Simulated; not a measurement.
# KF, r2SCAN: a self-consistent calculation at fixed positions

Program: an electronic-structure code (development build), plane waves with its own PAW datasets. The cell matches entry 1010978 of the Crystallography Open Database, at 0.992 times its volume per atom.

## Input

Lengths are in Å, energies in eV and positions fractional. Keys for the starting density, mixing and convergence are left out.

```yaml
crystal:
  lattice:
    - [0.0, 2.664522, 2.664522]
    - [2.664522, 0.0, 2.664522]
    - [2.664522, 2.664522, 0.0]
  atoms:
    - { symbol: K, position: [0.0, 0.0, 0.0] }
    - { symbol: F, position: [0.5, 0.5, 0.5] }
kpoints:
  mp_grid: { grid: [6, 6, 6], shift: [0.0, 0.0, 0.0] }
magnetization:
  spin_polarized: false
scf:
  occupations: { method: cold, width: 0.0886 }
  lower_state_search: "off"
hamiltonian:
  pseudopotentials: { kind: paw }
  xc: r2scan
basis:
  ecutwfc: 500
```

## Result

- Free energy: -2355.1916 eV per cell, -1177.5958 eV per atom (its zero depends on the PAW datasets)
- Energy extrapolated to zero smearing: -2355.1916 eV per cell
- Valence electrons: 16
- k-points at the start of the run: 16
- Spin: not polarised

Electrons near each atom are the smooth valence density's integral over a sphere (radii in Å: K 1.40, F 0.96). The spheres may overlap, only waves up to 11 Å⁻¹ are summed, and the values aren't ionic charges.

| Atom | Electrons |
|---|---|
| K 1 | 7.87 |
| F 2 | 6.72 |

Long-wave Fourier components of the smooth valence density, as its integral over the cell times exp(-iG·r), in electrons:

| h k l | d, Å | Re | Im |
|---|---|---|---|
| 0 0 1 | 3.077 | -0.49 | 0.00 |
| 0 1 0 | 3.077 | -0.49 | 0.00 |
| 1 0 0 | 3.077 | -0.49 | 0.00 |
| 1 1 1 | 3.077 | -0.49 | 0.00 |
| 0 1 1 | 2.664 | 9.73 | 0.00 |
| 1 0 1 | 2.664 | 9.73 | 0.00 |
| 1 1 0 | 2.664 | 9.73 | 0.00 |
| 1 2 1 | 1.884 | 6.30 | 0.00 |
| 2 1 1 | 1.884 | 6.30 | 0.00 |
| 0 1 -1 | 1.884 | 6.30 | 0.00 |
| 1 0 -1 | 1.884 | 6.30 | 0.00 |
| 1 1 2 | 1.884 | 6.30 | 0.00 |
| 1 -1 0 | 1.884 | 6.30 | 0.00 |
| 0 1 2 | 1.607 | -1.22 | 0.00 |

This state isn't known to be the ground state.
